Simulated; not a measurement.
# OsMgBa2O6, PBE +U with spin-orbit coupling: a self-consistent calculation at fixed positions

Program: an electronic-structure code (development build), plane waves with its own PAW datasets. The cell is a known structure type with other elements put in, at an estimated volume. It was generated, and needn't be a real material.

## Input

Lengths are in Å, energies in eV and positions fractional. Keys for the starting density, mixing and convergence are left out.

```yaml
crystal:
  lattice:
    - [0.0, 4.03089473, 4.03089473]
    - [4.03089473, 0.0, 4.03089473]
    - [4.03089473, 4.03089473, 0.0]
  atoms:
    - { symbol: Os, position: [0.0, 0.0, 0.0] }
    - { symbol: Mg, position: [0.5, 0.5, 0.5] }
    - { symbol: Ba, position: [0.25, 0.25, 0.25] }
    - { symbol: Ba, position: [0.75, 0.75, 0.75] }
    - { symbol: O, position: [0.760488073, 0.239511927, 0.239511927] }
    - { symbol: O, position: [0.239511927, 0.760488073, 0.760488073] }
    - { symbol: O, position: [0.239511927, 0.760488073, 0.239511927] }
    - { symbol: O, position: [0.760488073, 0.239511927, 0.760488073] }
    - { symbol: O, position: [0.239511927, 0.239511927, 0.760488073] }
    - { symbol: O, position: [0.760488073, 0.760488073, 0.239511927] }
kpoints:
  mp_grid: { grid: [4, 4, 4], shift: [0.0, 0.0, 0.0] }
magnetization:
  noncollinear: true
  spin_orbit: true
scf:
  occupations: { method: fermi_dirac }
hamiltonian:
  pseudopotentials: { kind: paw_fr }
  xc: pbe
  hubbard:
    projectors: all-electron-ortho-atomic
    sites: [{ species: Os, l: d, u_eff: 3.74 }]
basis:
  ecutwfc: 420
```

## Result

- Free energy: -28654.2224 eV per cell, -2865.4222 eV per atom (its zero depends on the PAW datasets)
- Energy extrapolated to zero smearing: -28654.1648 eV per cell
- Valence electrons: 82
- k-points at the start of the run: 36 (the crystal's symmetry wasn't imposed)
- Spin: spinor wavefunctions, with every site's spin moment under 0.01 μB

Electrons near each atom are the smooth valence density's integral over a sphere (radii in Å: Os 1.40, Mg 1.40, Ba 1.40, O 0.95). The spheres may overlap, only waves up to 11 Å⁻¹ are summed, and the values aren't ionic charges.

| Atom | Electrons |
|---|---|
| Os 1 | 15.77 |
| Mg 2 | 9.54 |
| Ba 3 | 7.41 |
| Ba 4 | 7.41 |
| O 5 | 5.72 |
| O 6 | 5.72 |
| O 7 | 5.72 |
| O 8 | 5.72 |
| O 9 | 5.72 |
| O 10 | 5.72 |

Eigenvalues of the Hubbard occupation matrices (spin and orbital together):

- Os 1 5d: 0.44 0.44 0.44 0.44 0.45 0.45 0.64 0.64 0.91 0.91

Long-wave Fourier components of the smooth valence density, as its integral over the cell times exp(-iG·r), in electrons:

| h k l | d, Å | Re | Im |
|---|---|---|---|
| 0 0 1 | 4.654 | 5.91 | 0.00 |
| 0 1 0 | 4.654 | 5.91 | 0.00 |
| 1 0 0 | 4.654 | 5.91 | 0.00 |
| 1 1 1 | 4.654 | 5.90 | 0.00 |
| 0 1 1 | 4.031 | 18.9 | 0.00 |
| 1 0 1 | 4.031 | 18.9 | 0.00 |
| 1 1 0 | 4.031 | 18.9 | 0.00 |
| 0 1 -1 | 2.850 | 13.0 | 0.00 |
| 1 0 -1 | 2.850 | 13.0 | 0.00 |
| 1 1 2 | 2.850 | 12.9 | 0.00 |
| 1 2 1 | 2.850 | 12.9 | 0.00 |
| 1 -1 0 | 2.850 | 13.0 | 0.00 |
| 2 1 1 | 2.850 | 12.9 | 0.00 |
| 0 0 2 | 2.327 | -12.6 | 0.00 |

This state isn't known to be the ground state.
